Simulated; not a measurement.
# Pd3Sn, a composed functional: a self-consistent calculation at fixed positions

Program: an electronic-structure code (development build), plane waves with its own PAW datasets. The cell is a known structure type with other elements put in, at an estimated volume. It was generated, and needn't be a real material.

## Input

Lengths are in Å, energies in eV and positions fractional. Keys for the starting density, mixing and convergence are left out.

```yaml
crystal:
  lattice:
    - [3.99182873, 0.0, 0.0]
    - [0.0, 3.99182873, 0.0]
    - [0.0, 0.0, 3.99182873]
  atoms:
    - { symbol: Pd, position: [0.0, 0.5, 0.5] }
    - { symbol: Pd, position: [0.5, 0.0, 0.5] }
    - { symbol: Pd, position: [0.5, 0.5, 0.0] }
    - { symbol: Sn, position: [0.0, 0.0, 0.0] }
kpoints:
  mp_grid: { grid: [5, 5, 5], shift: [0.0, 0.0, 0.0] }
magnetization:
  spin_polarized: false
scf:
  occupations: { method: fermi_dirac }
  lower_state_search: "off"
hamiltonian:
  pseudopotentials: { kind: paw }
  xc: { exchange: b88, correlation: lyp }
basis:
  ecutwfc: 420
```

## Result

- Free energy: -27004.6193 eV per cell, -6751.1548 eV per atom (its zero depends on the PAW datasets)
- Energy extrapolated to zero smearing: -27004.5965 eV per cell
- Valence electrons: 68
- k-points at the start of the run: 10
- Spin: not polarised

Electrons near each atom are the smooth valence density's integral over a sphere (radii in Å: Pd 1.40, Sn 1.40). The spheres may overlap, only waves up to 11 Å⁻¹ are summed, and the values aren't ionic charges.

| Atom | Electrons |
|---|---|
| Pd 1 | 17.43 |
| Pd 2 | 17.43 |
| Pd 3 | 17.43 |
| Sn 4 | 12.38 |

Long-wave Fourier components of the smooth valence density, as its integral over the cell times exp(-iG·r), in electrons:

| h k l | d, Å | Re | Im |
|---|---|---|---|
| 0 0 1 | 3.992 | -4.01 | 0.00 |
| 0 1 0 | 3.992 | -4.01 | 0.00 |
| 1 0 0 | 3.992 | -4.01 | 0.00 |
| 0 1 1 | 2.823 | -3.39 | 0.00 |
| 0 1 -1 | 2.823 | -3.39 | 0.00 |
| 1 0 1 | 2.823 | -3.39 | 0.00 |
| 1 0 -1 | 2.823 | -3.39 | 0.00 |
| 1 1 0 | 2.823 | -3.39 | 0.00 |
| 1 -1 0 | 2.823 | -3.39 | 0.00 |
| 1 1 1 | 2.305 | 33.2 | 0.00 |
| 1 1 -1 | 2.305 | 33.2 | 0.00 |
| 1 -1 1 | 2.305 | 33.2 | 0.00 |
| 1 -1 -1 | 2.305 | 33.2 | 0.00 |
| 0 0 2 | 1.996 | 27.4 | 0.00 |

This state isn't known to be the ground state.
